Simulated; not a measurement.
# Si2URu2, r2SCAN: a self-consistent calculation at fixed positions

Program: an electronic-structure code (development build), plane waves with its own PAW datasets. The cell matches entry 1539916 of the Crystallography Open Database, at 1.004 times its volume per atom.

## Input

Lengths are in Å, energies in eV and positions fractional. Keys for the starting density, mixing and convergence are left out.

```yaml
crystal:
  lattice:
    - [-2.0678073, 2.0678073, 4.80652543]
    - [2.0678073, -2.0678073, 4.80652543]
    - [2.0678073, 2.0678073, -4.80652543]
  atoms:
    - { symbol: Si, position: [0.371, 0.371, 0.0] }
    - { symbol: Si, position: [0.629, 0.629, 0.0] }
    - { symbol: U, position: [0.0, 0.0, 0.0] }
    - { symbol: Ru, position: [0.75, 0.25, 0.5] }
    - { symbol: Ru, position: [0.25, 0.75, 0.5] }
kpoints:
  mp_grid: { grid: [5, 5, 6], shift: [0.5, 0.5, 0.5] }
magnetization:
  spin_polarized: true
scf:
  occupations: { method: fermi_dirac }
hamiltonian:
  pseudopotentials: { kind: paw }
  xc: r2scan
basis:
  ecutwfc: 500
```

## Result

- Free energy: -27162.7968 eV per cell, -5432.5594 eV per atom (its zero depends on the PAW datasets)
- Energy extrapolated to zero smearing: -27162.7511 eV per cell
- Valence electrons: 54
- k-points at the start of the run: 45
- Spin: collinear
- Total spin moment of the cell: about 2.2 μB

Electrons near each atom are the smooth valence density's integral over a sphere (radii in Å: Si 1.40, U 1.40, Ru 1.40). The spheres may overlap, only waves up to 11 Å⁻¹ are summed, and the values aren't ionic charges. The spin moments are the program's own, from other spheres that don't overlap.

| Atom | Electrons | Spin moment, μB |
|---|---|---|
| Si 1 | 4.06 | -0.01 |
| Si 2 | 4.06 | -0.01 |
| U 3 | 10.82 | 2.22 |
| Ru 4 | 15.56 | -0.13 |
| Ru 5 | 15.56 | -0.13 |

Long-wave Fourier components of the smooth valence density, as the integral over the cell of the density times exp(-iG·r), in electrons:

| h k l | d, Å | Re | Im |
|---|---|---|---|
| 1 1 -1 | 4.806 | -17.0 | 0.00 |
| 0 1 0 | 3.799 | 5.04 | 0.00 |
| 0 1 -1 | 3.799 | 5.04 | 0.00 |
| 1 0 0 | 3.799 | 5.04 | 0.00 |
| 1 0 -1 | 3.799 | 5.04 | 0.00 |
| 0 0 1 | 2.924 | -11.7 | 0.00 |
| 1 -1 0 | 2.924 | -11.7 | 0.00 |
| 1 2 -2 | 2.533 | 4.84 | 0.00 |
| 1 2 -1 | 2.533 | 4.84 | 0.00 |
| 2 1 -2 | 2.533 | 4.84 | 0.00 |
| 2 1 -1 | 2.533 | 4.84 | 0.00 |
| 0 2 -1 | 2.498 | 19.6 | 0.00 |
| 1 1 0 | 2.498 | 19.6 | 0.00 |
| 1 1 -2 | 2.498 | 19.6 | 0.00 |

This state isn't known to be the ground state. An open f shell has many self-consistent states, and a run often ends in a higher one.
